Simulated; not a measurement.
# Zn4Ag2Au2, a composed functional: a self-consistent calculation at fixed positions

Program: an electronic-structure code (development build), plane waves with its own PAW datasets. The cell is strained, with displaced atoms. It was generated, and needn't be a real material.

## Input

Lengths are in Å, energies in eV and positions fractional. Keys for the starting density, mixing and convergence are left out.

```yaml
crystal:
  lattice:
    - [-3.229882, 0.00504, 3.270103]
    - [3.163962, -0.008125, 3.204183]
    - [-0.013166, 6.431552, -0.003085]
  atoms:
    - { symbol: Zn, position: [0.998299, 0.499894, 0.231399] }
    - { symbol: Zn, position: [0.517797, 0.036108, 0.739027] }
    - { symbol: Zn, position: [0.983119, 0.471648, 0.761601] }
    - { symbol: Zn, position: [0.549899, 0.003989, 0.263728] }
    - { symbol: Ag, position: [0.95496, 0.000306, 0.017412] }
    - { symbol: Ag, position: [0.48637, 0.510489, 0.496313] }
    - { symbol: Au, position: [0.001198, 0.004676, 0.502723] }
    - { symbol: Au, position: [0.528918, 0.537163, 0.007727] }
kpoints:
  mp_grid: { grid: [4, 4, 3], shift: [0.5, 0.0, 0.5] }
magnetization:
  spin_polarized: false
scf:
  occupations: { method: fermi_dirac }
  lower_state_search: "off"
hamiltonian:
  pseudopotentials: { kind: paw }
  xc: { exchange: { rpw86: 0.71, rpbe: 0.29 }, correlation: pbe }
basis:
  ecutwfc: 420
```

## Result

- Free energy: -55037.2972 eV per cell, -6879.6621 eV per atom (its zero depends on the PAW datasets)
- Energy extrapolated to zero smearing: -55037.2673 eV per cell
- Valence electrons: 124
- k-points at the start of the run: 24
- Spin: not polarised

Electrons near each atom are the smooth valence density's integral over a sphere (radii in Å: Zn 1.40, Ag 1.40, Au 1.40). The spheres may overlap, only waves up to 11 Å⁻¹ are summed, and the values aren't ionic charges.

| Atom | Electrons |
|---|---|
| Zn 1 | 11.24 |
| Zn 2 | 11.20 |
| Zn 3 | 11.21 |
| Zn 4 | 11.35 |
| Ag 5 | 18.20 |
| Ag 6 | 18.07 |
| Au 7 | 17.87 |
| Au 8 | 17.89 |

Long-wave Fourier components of the smooth valence density, as its integral over the cell times exp(-iG·r), in electrons:

| h k l | d, Å | Re | Im |
|---|---|---|---|
| 0 0 1 | 6.431 | 0.25 | -2.75 |
| 1 0 0 | 4.596 | 0.18 | 11.1 |
| 0 1 0 | 4.503 | 0.34 | -0.23 |
| 1 0 1 | 3.743 | 5.50 | 6.90 |
| 1 0 -1 | 3.735 | 2.53 | 8.32 |
| 0 1 -1 | 3.695 | -5.22 | 3.11 |
| 0 1 1 | 3.682 | 2.14 | 2.16 |
| 1 1 0 | 3.237 | 16.2 | 1.74 |
| 0 0 2 | 3.216 | 16.5 | -4.37 |
| 1 -1 0 | 3.196 | 16.0 | 8.67 |
| 1 1 -1 | 2.892 | -4.25 | -0.02 |
| 1 1 1 | 2.890 | 0.52 | -3.22 |
| 1 -1 1 | 2.867 | 2.28 | -0.42 |
| 1 -1 -1 | 2.858 | -3.81 | 4.01 |

This state isn't known to be the ground state.
